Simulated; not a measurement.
# Ce2O6B2, PBE: a self-consistent calculation at fixed positions

Program: an electronic-structure code (development build), plane waves with its own PAW datasets. The cell matches entry 1511027 of the Crystallography Open Database, at 1.009 times its volume per atom.

## Input

Lengths are in Å, energies in eV and positions fractional. Keys for the starting density, mixing and convergence are left out.

```yaml
crystal:
  lattice:
    - [6.320221, 0.0, 0.0]
    - [0.0, 5.073767, 0.0]
    - [-1.247728, 0.0, 3.950554]
  atoms:
    - { symbol: Ce, position: [0.7755, 0.25, 0.6209] }
    - { symbol: Ce, position: [0.2245, 0.75, 0.3791] }
    - { symbol: O, position: [0.376, 0.25, 0.311] }
    - { symbol: O, position: [0.624, 0.75, 0.689] }
    - { symbol: B, position: [0.215, 0.25, 0.999] }
    - { symbol: B, position: [0.785, 0.75, 0.001] }
    - { symbol: O, position: [0.179, 0.018, 0.845] }
    - { symbol: O, position: [0.821, 0.518, 0.155] }
    - { symbol: O, position: [0.821, 0.982, 0.155] }
    - { symbol: O, position: [0.179, 0.482, 0.845] }
kpoints:
  mp_grid: { grid: [3, 4, 5], shift: [0.5, 0.5, 0.0] }
magnetization:
  spin_polarized: false
scf:
  occupations: { method: fermi_dirac }
  lower_state_search: "off"
hamiltonian:
  pseudopotentials: { kind: paw }
  xc: pbe
basis:
  ecutwfc: 420
```

## Result

- Free energy: -16880.8602 eV per cell, -1688.0860 eV per atom (its zero depends on the PAW datasets)
- Energy extrapolated to zero smearing: -16880.5719 eV per cell
- Valence electrons: 66
- k-points at the start of the run: 16
- Spin: not polarised

Electrons near each atom are the smooth valence density's integral over a sphere (radii in Å: Ce 1.40, O 0.95, B 1.15). The spheres may overlap, only waves up to 11 Å⁻¹ are summed, and the values aren't ionic charges.

| Atom | Electrons |
|---|---|
| Ce 1 | 9.24 |
| Ce 2 | 9.24 |
| O 3 | 5.84 |
| O 4 | 5.84 |
| B 5 | 5.87 |
| B 6 | 5.87 |
| O 7 | 5.92 |
| O 8 | 5.92 |
| O 9 | 5.92 |
| O 10 | 5.92 |

Long-wave Fourier components of the smooth valence density, as the integral over the cell of the density times exp(-iG·r), in electrons:

| h k l | d, Å | Re | Im |
|---|---|---|---|
| 1 0 0 | 6.027 | 5.59 | 0.00 |
| 0 0 1 | 3.951 | 1.51 | 0.00 |
| 1 0 -1 | 3.884 | 7.12 | 0.00 |
| 1 1 0 | 3.881 | 0.20 | 0.00 |
| 1 -1 0 | 3.881 | -0.20 | 0.00 |
| 0 1 1 | 3.117 | -0.10 | 0.00 |
| 0 1 -1 | 3.117 | 0.10 | 0.00 |
| 1 1 -1 | 3.084 | -15.9 | 0.00 |
| 1 -1 -1 | 3.084 | 15.9 | 0.00 |
| 2 0 0 | 3.013 | -22.4 | 0.00 |
| 1 0 1 | 2.925 | 7.75 | 0.00 |
| 2 0 -1 | 2.844 | -20.1 | 0.00 |
| 2 1 0 | 2.591 | 8.27 | 0.00 |
| 2 -1 0 | 2.591 | -8.27 | 0.00 |

This state isn't known to be the ground state. Spin polarisation was switched off, and a magnetic state may lie much lower.
